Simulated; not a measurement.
# Ru4Ti4, BLYP: a self-consistent calculation at fixed positions

Program: an electronic-structure code (development build), plane waves with its own PAW datasets. The cell is strained, with displaced atoms. It was generated, and needn't be a real material.

## Input

Lengths are in Å, energies in eV and positions fractional. Keys for the starting density, mixing and convergence are left out.

```yaml
crystal:
  lattice:
    - [6.250674, 3.130477, -0.052716]
    - [-0.004942, 6.270839, -0.01457]
    - [-0.022715, -0.007285, 3.191647]
  atoms:
    - { symbol: Ru, position: [0.039919, 0.983713, 0.995989] }
    - { symbol: Ru, position: [0.995089, 0.482217, 0.074218] }
    - { symbol: Ru, position: [0.501569, 0.222821, 0.031834] }
    - { symbol: Ru, position: [0.425818, 0.76821, 0.009886] }
    - { symbol: Ti, position: [0.238898, 0.133097, 0.510282] }
    - { symbol: Ti, position: [0.233549, 0.613665, 0.496691] }
    - { symbol: Ti, position: [0.786072, 0.372148, 0.509328] }
    - { symbol: Ti, position: [0.732975, 0.87651, 0.52047] }
kpoints:
  mp_grid: { grid: [3, 3, 6], shift: [0.0, 0.0, 0.0] }
magnetization:
  spin_polarized: false
scf:
  occupations: { method: fermi_dirac, width: 0.0645 }
  lower_state_search: "off"
hamiltonian:
  pseudopotentials: { kind: paw }
  xc: blyp
basis:
  ecutwfc: 420
```

## Result

- Free energy: -33596.7199 eV per cell, -4199.5900 eV per atom (its zero depends on the PAW datasets)
- Energy extrapolated to zero smearing: -33596.6727 eV per cell
- Valence electrons: 112
- k-points at the start of the run: 28
- Spin: not polarised

Electrons near each atom are the smooth valence density's integral over a sphere (radii in Å: Ru 1.40, Ti 1.40). The spheres may overlap, only waves up to 11 Å⁻¹ are summed, and the values aren't ionic charges.

| Atom | Electrons |
|---|---|
| Ru 1 | 15.42 |
| Ru 2 | 15.44 |
| Ru 3 | 15.16 |
| Ru 4 | 15.36 |
| Ti 5 | 11.40 |
| Ti 6 | 11.23 |
| Ti 7 | 11.09 |
| Ti 8 | 10.91 |

Long-wave Fourier components of the smooth valence density, as its integral over the cell times exp(-iG·r), in electrons:

| h k l | d, Å | Re | Im |
|---|---|---|---|
| 1 0 0 | 6.253 | 4.10 | -9.56 |
| 0 1 0 | 5.609 | 3.28 | -1.12 |
| 1 1 0 | 5.602 | -1.01 | -4.41 |
| 1 -1 0 | 3.474 | -10.1 | -1.78 |
| 2 1 0 | 3.469 | -3.00 | -12.3 |
| 0 0 1 | 3.191 | 9.08 | -5.32 |
| 1 2 0 | 3.135 | 9.28 | 6.99 |
| 2 0 0 | 3.126 | 5.85 | 2.81 |
| 1 0 -1 | 2.859 | -1.13 | -4.24 |
| 1 0 1 | 2.826 | -3.16 | -7.35 |
| 0 2 0 | 2.805 | 0.53 | 2.87 |
| 2 2 0 | 2.801 | -2.23 | -8.49 |
| 1 1 -1 | 2.786 | 4.07 | -5.01 |
| 0 1 1 | 2.777 | 2.40 | 5.73 |

This state isn't known to be the ground state.
